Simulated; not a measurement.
# Cl7BI3, PBEsol: a self-consistent calculation at fixed positions

Program: an electronic-structure code (development build), plane waves with its own PAW datasets. The cell is a crystal's, with a point defect. It was generated, and needn't be a real material.

## Input

Lengths are in Å, energies in eV and positions fractional. Keys for the starting density, mixing and convergence are left out.

```yaml
crystal:
  lattice:
    - [6.783503, -0.004169, 0.021133]
    - [0.992411, 6.871988, 0.041308]
    - [0.953406, 0.119622, 7.487343]
  atoms:
    - { symbol: Cl, position: [0.499954, 0.23777, 0.921988] }
    - { symbol: Cl, position: [0.483016, 0.741876, 0.093305] }
    - { symbol: Cl, position: [0.828283, 0.225784, 0.501319] }
    - { symbol: Cl, position: [0.168634, 0.770185, 0.501301] }
    - { symbol: Cl, position: [0.725243, 0.70661, 0.424724] }
    - { symbol: Cl, position: [0.275753, 0.32334, 0.552741] }
    - { symbol: B, position: [0.02336, 0.490973, 0.494812] }
    - { symbol: I, position: [0.987741, 0.003449, 0.991046] }
    - { symbol: I, position: [0.66492, 0.230554, 0.175793] }
    - { symbol: I, position: [0.335567, 0.764947, 0.838017] }
    - { symbol: Cl, position: [0.095576, 0.475034, 0.190437] }
kpoints:
  mp_grid: { grid: [3, 3, 3], shift: [0.0, 0.5, 0.5] }
magnetization:
  spin_polarized: false
scf:
  occupations: { method: fermi_dirac, width: 0.0474 }
  lower_state_search: "off"
hamiltonian:
  pseudopotentials: { kind: paw }
  xc: pbesol
basis:
  ecutwfc: 420
```

## Result

- Free energy: -29874.6608 eV per cell, -2715.8783 eV per atom (its zero depends on the PAW datasets)
- Energy extrapolated to zero smearing: -29874.6184 eV per cell
- Valence electrons: 103
- k-points at the start of the run: 14
- Spin: not polarised

Electrons near each atom are the smooth valence density's integral over a sphere (radii in Å: Cl 1.28, B 1.15, I 1.40). The spheres may overlap, only waves up to 11 Å⁻¹ are summed, and the values aren't ionic charges.

| Atom | Electrons |
|---|---|
| Cl 1 | 6.16 |
| Cl 2 | 6.19 |
| Cl 3 | 6.05 |
| Cl 4 | 6.06 |
| Cl 5 | 6.01 |
| Cl 6 | 6.14 |
| B 7 | 2.11 |
| I 8 | 15.00 |
| I 9 | 14.96 |
| I 10 | 15.01 |
| Cl 11 | 6.07 |

Long-wave Fourier components of the smooth valence density, as its integral over the cell times exp(-iG·r), in electrons:

| h k l | d, Å | Re | Im |
|---|---|---|---|
| 0 0 1 | 7.484 | 16.6 | -7.01 |
| 0 1 0 | 6.871 | 7.30 | -0.90 |
| 1 0 0 | 6.662 | -0.97 | -3.21 |
| 1 0 1 | 5.317 | 15.1 | -3.82 |
| 1 1 0 | 5.153 | 30.0 | 4.83 |
| 0 1 1 | 5.117 | 2.60 | 6.01 |
| 0 1 -1 | 5.008 | 32.0 | -5.63 |
| 1 0 -1 | 4.693 | -26.7 | 1.76 |
| 1 1 1 | 4.487 | 30.4 | 5.23 |
| 1 -1 0 | 4.483 | -14.7 | 6.56 |
| 1 1 -1 | 4.036 | 12.7 | -4.73 |
| 1 -1 1 | 3.970 | -1.69 | 5.27 |
| 0 0 2 | 3.742 | 17.0 | -0.25 |
| 1 -1 -1 | 3.732 | 2.12 | -2.18 |

This state isn't known to be the ground state.
